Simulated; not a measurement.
# Ag2Ho2, PBE +U: a self-consistent calculation at fixed positions

Program: an electronic-structure code (development build), plane waves with its own PAW datasets. The cell is strained, with displaced atoms. It was generated, and needn't be a real material.

## Input

Lengths are in Å, energies in eV and positions fractional. Keys for the starting density, mixing and convergence are left out.

```yaml
crystal:
  lattice:
    - [3.500239, -0.028742, -3.513691]
    - [0.027491, 3.646626, 0.056233]
    - [3.535811, 0.083724, 3.549264]
  atoms:
    - { symbol: Ag, position: [0.001999, 0.042404, 0.981472] }
    - { symbol: Ag, position: [0.53102, 0.037567, 0.48012] }
    - { symbol: Ho, position: [0.042169, 0.464237, 0.50581], spin: 4.0 }
    - { symbol: Ho, position: [0.497685, 0.507572, 0.931057], spin: 4.0 }
kpoints:
  mp_grid: { grid: [4, 5, 4], shift: [0.0, 0.5, 0.0] }
magnetization:
  spin_polarized: true
scf:
  occupations: { method: fermi_dirac }
  lower_state_search: full
hamiltonian:
  pseudopotentials: { kind: paw }
  xc: pbe
  hubbard:
    projectors: all-electron-ortho-atomic
    sites: [{ species: Ho, l: f, u_eff: 6.57 }]
basis:
  ecutwfc: 420
```

## Result

- Free energy: -37819.1522 eV per cell, -9454.7880 eV per atom (its zero depends on the PAW datasets)
- Energy extrapolated to zero smearing: -37819.1135 eV per cell
- Valence electrons: 80
- k-points at the start of the run: 42
- Spin: collinear
- Total spin moment of the cell: about 0.0 μB

Electrons near each atom are the smooth valence density's integral over a sphere (radii in Å: Ag 1.40, Ho 1.40). The spheres may overlap, only waves up to 11 Å⁻¹ are summed, and the values aren't ionic charges. The spin moments are the program's own, from other spheres that don't overlap.

| Atom | Electrons | Spin moment, μB |
|---|---|---|
| Ag 1 | 18.18 | 0.00 |
| Ag 2 | 18.20 | 0.00 |
| Ho 3 | 18.81 | -4.07 |
| Ho 4 | 18.79 | 4.08 |

Long-wave Fourier components of the smooth valence density, as its integral over the cell times exp(-iG·r), in electrons:

| h k l | d, Å | Re | Im |
|---|---|---|---|
| 0 0 1 | 5.008 | -1.58 | 7.80 |
| 1 0 0 | 4.959 | -0.29 | -1.85 |
| 0 1 0 | 3.645 | -2.06 | -9.78 |
| 1 0 -1 | 3.530 | -0.65 | 3.15 |
| 1 0 1 | 3.518 | 0.55 | -1.54 |
| 0 1 1 | 2.994 | 0.68 | -2.97 |
| 1 -1 0 | 2.953 | 1.13 | 9.63 |
| 1 1 0 | 2.921 | 0.65 | 1.81 |
| 0 1 -1 | 2.902 | 0.93 | 9.10 |
| 1 -1 -1 | 2.576 | 43.8 | -8.91 |
| 1 1 1 | 2.550 | 43.9 | -1.41 |
| 1 -1 1 | 2.512 | 41.0 | 5.40 |
| 0 0 2 | 2.504 | 40.0 | 13.1 |
| 1 1 -1 | 2.497 | 41.0 | -15.1 |

This state isn't known to be the ground state. An open f shell has many self-consistent states, and a run often ends in a higher one.
